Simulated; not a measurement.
# PdMn3Ni, LDA with spin-orbit coupling: a self-consistent calculation at fixed positions

Program: an electronic-structure code (development build), plane waves with its own PAW datasets. The cell is a known structure type with other elements put in, at an estimated volume. It was generated, and needn't be a real material.

## Input

Lengths are in Å, energies in eV and positions fractional. Keys for the starting density, mixing and convergence are left out.

```yaml
crystal:
  lattice:
    - [4.069433, 0.0, 0.0]
    - [0.0, 4.069433, 0.0]
    - [0.0, 0.0, 4.069433]
  atoms:
    - { symbol: Pd, position: [0.0, 0.0, 0.0] }
    - { symbol: Mn, position: [0.0, 0.5, 0.5] }
    - { symbol: Mn, position: [0.5, 0.0, 0.5] }
    - { symbol: Mn, position: [0.5, 0.5, 0.0] }
    - { symbol: Ni, position: [0.5, 0.5, 0.5] }
kpoints:
  mp_grid: { grid: [5, 5, 5], shift: [0.0, 0.0, 0.0] }
magnetization:
  noncollinear: true
  spin_orbit: true
scf:
  occupations: { method: fermi_dirac }
hamiltonian:
  pseudopotentials: { kind: paw_fr }
  xc: lda
basis:
  ecutwfc: 420
```

## Result

- Free energy: -24137.4116 eV per cell, -4827.4823 eV per atom (its zero depends on the PAW datasets)
- Energy extrapolated to zero smearing: -24137.2234 eV per cell
- Valence electrons: 81
- k-points at the start of the run: 10
- Spin: spinor wavefunctions, with every site's spin moment under 0.01 μB

Electrons near each atom are the smooth valence density's integral over a sphere (radii in Å: Pd 1.40, Mn 1.40, Ni 1.38). The spheres may overlap, only waves up to 11 Å⁻¹ are summed, and the values aren't ionic charges.

| Atom | Electrons |
|---|---|
| Pd 1 | 17.15 |
| Mn 2 | 15.04 |
| Mn 3 | 15.04 |
| Mn 4 | 15.04 |
| Ni 5 | 19.78 |

Long-wave Fourier components of the smooth valence density, as its integral over the cell times exp(-iG·r), in electrons:

| h k l | d, Å | Re | Im |
|---|---|---|---|
| 0 0 1 | 4.069 | -13.3 | 0.00 |
| 0 1 0 | 4.069 | -13.3 | 0.00 |
| 1 0 0 | 4.069 | -13.3 | 0.00 |
| 0 1 1 | 2.877 | 14.4 | 0.00 |
| 0 1 -1 | 2.877 | 14.4 | 0.00 |
| 1 0 1 | 2.877 | 14.4 | 0.00 |
| 1 0 -1 | 2.877 | 14.4 | 0.00 |
| 1 1 0 | 2.877 | 14.4 | 0.00 |
| 1 -1 0 | 2.877 | 14.4 | 0.00 |
| 1 1 1 | 2.349 | 23.3 | 0.00 |
| 1 1 -1 | 2.349 | 23.3 | 0.00 |
| 1 -1 1 | 2.349 | 23.3 | 0.00 |
| 1 -1 -1 | 2.349 | 23.3 | 0.00 |
| 0 0 2 | 2.035 | 40.9 | 0.00 |

A later search on this cell and these settings reached a lower state, so the state above isn't the ground state.
